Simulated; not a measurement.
# LaBAl2Ru2, r2SCAN: a self-consistent calculation at fixed positions

Program: an electronic-structure code (development build), plane waves with its own PAW datasets. The cell is a crystal's, with a point defect. It was generated, and needn't be a real material.

## Input

Lengths are in Å, energies in eV and positions fractional. Keys for the starting density, mixing and convergence are left out.

```yaml
crystal:
  lattice:
    - [4.247168, 0.030885, 0.077021]
    - [0.030885, 4.177779, 0.09804]
    - [0.103559, 0.131821, 5.728785]
  atoms:
    - { symbol: La, position: [0.028093, 0.993219, 0.469966] }
    - { symbol: B, position: [0.959142, 0.972502, 0.027557] }
    - { symbol: Al, position: [0.489564, 0.493889, 0.233457] }
    - { symbol: Ru, position: [0.494468, 0.446198, 0.735856] }
    - { symbol: Ru, position: [0.000284, 0.480365, 0.015656] }
    - { symbol: Al, position: [0.406733, 0.991765, 0.00705] }
kpoints:
  mp_grid: { grid: [4, 4, 3], shift: [0.0, 0.5, 0.0] }
magnetization:
  spin_polarized: false
scf:
  occupations: { method: fermi_dirac, width: 0.0106 }
  lower_state_search: "off"
hamiltonian:
  pseudopotentials: { kind: paw }
  xc: r2scan
basis:
  ecutwfc: 500
```

## Result

- Free energy: -19282.9358 eV per cell, -3213.8226 eV per atom (its zero depends on the PAW datasets)
- Energy extrapolated to zero smearing: -19282.9354 eV per cell
- Valence electrons: 52
- k-points at the start of the run: 24
- Spin: not polarised

Electrons near each atom are the smooth valence density's integral over a sphere (radii in Å: La 1.40, B 1.15, Al 1.40, Ru 1.40). The spheres may overlap, only waves up to 11 Å⁻¹ are summed, and the values aren't ionic charges.

| Atom | Electrons |
|---|---|
| La 1 | 8.25 |
| B 2 | 3.07 |
| Al 3 | 2.48 |
| Ru 4 | 15.13 |
| Ru 5 | 15.55 |
| Al 6 | 2.82 |

Long-wave Fourier components of the smooth valence density, as its integral over the cell times exp(-iG·r), in electrons:

| h k l | d, Å | Re | Im |
|---|---|---|---|
| 0 0 1 | 5.721 | 9.18 | 8.41 |
| 1 0 0 | 4.245 | 5.76 | -1.96 |
| 0 1 0 | 4.174 | -15.4 | -4.98 |
| 1 0 1 | 3.469 | 8.06 | -11.5 |
| 0 1 1 | 3.449 | -8.70 | -10.4 |
| 1 0 -1 | 3.352 | 7.60 | 12.8 |
| 0 1 -1 | 3.300 | -15.2 | 8.42 |
| 1 1 0 | 2.996 | 4.74 | 2.18 |
| 1 -1 0 | 2.957 | 4.90 | -2.74 |
| 0 0 2 | 2.861 | 4.44 | -2.69 |
| 1 1 1 | 2.720 | -15.1 | 7.26 |
| 1 -1 -1 | 2.635 | -13.7 | -6.11 |
| 1 -1 1 | 2.618 | -8.43 | 9.73 |
| 1 1 -1 | 2.593 | -7.77 | -8.23 |

This state isn't known to be the ground state.
